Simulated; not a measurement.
# Sr4Cl8, a composed functional: a self-consistent calculation at fixed positions

Program: an electronic-structure code (development build), plane waves with its own PAW datasets. The cell is a known structure type with other elements put in, at an estimated volume. It was generated, and needn't be a real material.

## Input

Lengths are in Å, energies in eV and positions fractional. Keys for the starting density, mixing and convergence are left out.

```yaml
crystal:
  lattice:
    - [6.795328, 0.0, 0.0]
    - [0.0, 7.346782, 0.0]
    - [-0.975432, 0.0, 6.940583]
  atoms:
    - { symbol: Sr, position: [0.2138, 0.4473, 0.3052] }
    - { symbol: Sr, position: [0.7862, 0.9473, 0.1948] }
    - { symbol: Sr, position: [0.7862, 0.5527, 0.6948] }
    - { symbol: Sr, position: [0.2138, 0.0527, 0.8052] }
    - { symbol: Cl, position: [0.4009, 0.1093, 0.2158] }
    - { symbol: Cl, position: [0.5991, 0.6093, 0.2842] }
    - { symbol: Cl, position: [0.5991, 0.8907, 0.7842] }
    - { symbol: Cl, position: [0.4009, 0.3907, 0.7158] }
    - { symbol: Cl, position: [0.9235, 0.27, 0.9951] }
    - { symbol: Cl, position: [0.0765, 0.77, 0.5049] }
    - { symbol: Cl, position: [0.0765, 0.73, 0.0049] }
    - { symbol: Cl, position: [0.9235, 0.23, 0.4951] }
kpoints:
  mp_grid: { grid: [3, 3, 3], shift: [0.5, 0.5, 0.5] }
magnetization:
  spin_polarized: false
scf:
  occupations: { method: fermi_dirac, width: 0.0897 }
  lower_state_search: "off"
hamiltonian:
  pseudopotentials: { kind: paw }
  xc:
    exchange: { pbe: { weight: 1.0, kappa: 0.536, mu: 0.2287 } }
    correlation: pbesol
basis:
  ecutwfc: 420
```

## Result

- Free energy: -22877.6518 eV per cell, -1906.4710 eV per atom (its zero depends on the PAW datasets)
- Energy extrapolated to zero smearing: -22877.6518 eV per cell
- Valence electrons: 96
- k-points at the start of the run: 10
- Spin: not polarised

Electrons near each atom are the smooth valence density's integral over a sphere (radii in Å: Sr 1.40, Cl 1.28). The spheres may overlap, only waves up to 11 Å⁻¹ are summed, and the values aren't ionic charges.

| Atom | Electrons |
|---|---|
| Sr 1 | 7.99 |
| Sr 2 | 7.99 |
| Sr 3 | 7.99 |
| Sr 4 | 7.99 |
| Cl 5 | 6.22 |
| Cl 6 | 6.22 |
| Cl 7 | 6.22 |
| Cl 8 | 6.22 |
| Cl 9 | 6.24 |
| Cl 10 | 6.24 |
| Cl 11 | 6.24 |
| Cl 12 | 6.24 |

Long-wave Fourier components of the smooth valence density, as its integral over the cell times exp(-iG·r), in electrons:

| h k l | d, Å | Re | Im |
|---|---|---|---|
| 1 0 0 | 6.729 | 8.97 | 0.00 |
| 0 1 1 | 5.045 | 10.0 | 0.00 |
| 0 1 -1 | 5.045 | 10.0 | 0.00 |
| 1 1 0 | 4.962 | -6.90 | 0.00 |
| 1 -1 0 | 4.962 | 6.90 | 0.00 |
| 1 1 -1 | 4.248 | -16.2 | 0.00 |
| 1 -1 -1 | 4.248 | -16.2 | 0.00 |
| 1 1 1 | 3.854 | 9.23 | 0.00 |
| 1 -1 1 | 3.854 | 9.23 | 0.00 |
| 0 2 0 | 3.673 | 3.79 | 0.00 |
| 0 0 2 | 3.470 | -15.1 | 0.00 |
| 2 0 0 | 3.365 | -4.05 | 0.00 |
| 1 0 -2 | 3.276 | 14.0 | 0.00 |
| 0 2 1 | 3.247 | -3.46 | 0.00 |

This state isn't known to be the ground state.
